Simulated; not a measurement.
# O8Ba3Bi2, PBEsol: a self-consistent calculation at fixed positions

Program: an electronic-structure code (development build), plane waves with its own PAW datasets. The cell is a known structure type with other elements put in, at an estimated volume. It was generated, and needn't be a real material.

## Input

Lengths are in Å, energies in eV and positions fractional. Keys for the starting density, mixing and convergence are left out.

```yaml
crystal:
  lattice:
    - [3.197211, 5.53773, 0.0]
    - [-3.197211, 5.53773, 0.0]
    - [0.0, -3.69182, 7.503171]
  atoms:
    - { symbol: O, position: [0.2696, 0.2696, 0.3045] }
    - { symbol: O, position: [0.7653, 0.2696, 0.3045] }
    - { symbol: O, position: [0.2696, 0.7653, 0.3045] }
    - { symbol: O, position: [0.2347, 0.7304, 0.6955] }
    - { symbol: O, position: [0.7304, 0.7304, 0.6955] }
    - { symbol: O, position: [0.7304, 0.2347, 0.6955] }
    - { symbol: O, position: [0.3178, 0.3179, 0.9535] }
    - { symbol: O, position: [0.6822, 0.6821, 0.0465] }
    - { symbol: Ba, position: [0.0, 0.0, 0.0] }
    - { symbol: Ba, position: [0.80016, 0.80006, 0.40038] }
    - { symbol: Ba, position: [0.19984, 0.19994, 0.59962] }
    - { symbol: Bi, position: [0.40522, 0.40532, 0.21576] }
    - { symbol: Bi, position: [0.59478, 0.59468, 0.78424] }
kpoints:
  mp_grid: { grid: [4, 4, 3], shift: [0.5, 0.5, 0.5] }
magnetization:
  spin_polarized: false
scf:
  occupations: { method: fermi_dirac, width: 0.0263 }
  lower_state_search: "off"
hamiltonian:
  pseudopotentials: { kind: paw }
  xc: pbesol
basis:
  ecutwfc: 420
```

## Result

- Free energy: -46560.1848 eV per cell, -3581.5527 eV per atom (its zero depends on the PAW datasets)
- Energy extrapolated to zero smearing: -46560.1848 eV per cell
- Valence electrons: 108
- k-points at the start of the run: 24
- Spin: not polarised

Electrons near each atom are the smooth valence density's integral over a sphere (radii in Å: O 0.95, Ba 1.40, Bi 1.40). The spheres may overlap, only waves up to 11 Å⁻¹ are summed, and the values aren't ionic charges.

| Atom | Electrons |
|---|---|
| O 1 | 5.62 |
| O 2 | 5.62 |
| O 3 | 5.62 |
| O 4 | 5.62 |
| O 5 | 5.62 |
| O 6 | 5.62 |
| O 7 | 5.59 |
| O 8 | 5.59 |
| Ba 9 | 7.27 |
| Ba 10 | 7.29 |
| Ba 11 | 7.29 |
| Bi 12 | 13.56 |
| Bi 13 | 13.56 |

Long-wave Fourier components of the smooth valence density, as its integral over the cell times exp(-iG·r), in electrons:

| h k l | d, Å | Re | Im |
|---|---|---|---|
| 0 0 1 | 7.503 | 0.03 | 0.00 |
| 0 1 0 | 5.377 | -14.8 | 0.00 |
| 1 1 -1 | 5.377 | -14.8 | 0.00 |
| 1 0 0 | 5.377 | -14.8 | 0.00 |
| 0 1 -1 | 4.969 | 8.04 | 0.00 |
| 1 0 -1 | 4.969 | 8.05 | 0.00 |
| 1 1 0 | 4.969 | 8.05 | 0.00 |
| 0 1 1 | 3.947 | -16.5 | 0.00 |
| 1 1 -2 | 3.947 | -16.5 | 0.00 |
| 1 0 1 | 3.947 | -16.5 | 0.00 |
| 0 0 2 | 3.752 | -24.6 | 0.00 |
| 0 1 -2 | 3.493 | 17.2 | 0.00 |
| 1 0 -2 | 3.493 | 17.2 | 0.00 |
| 1 1 1 | 3.493 | 17.2 | 0.00 |

This state isn't known to be the ground state.
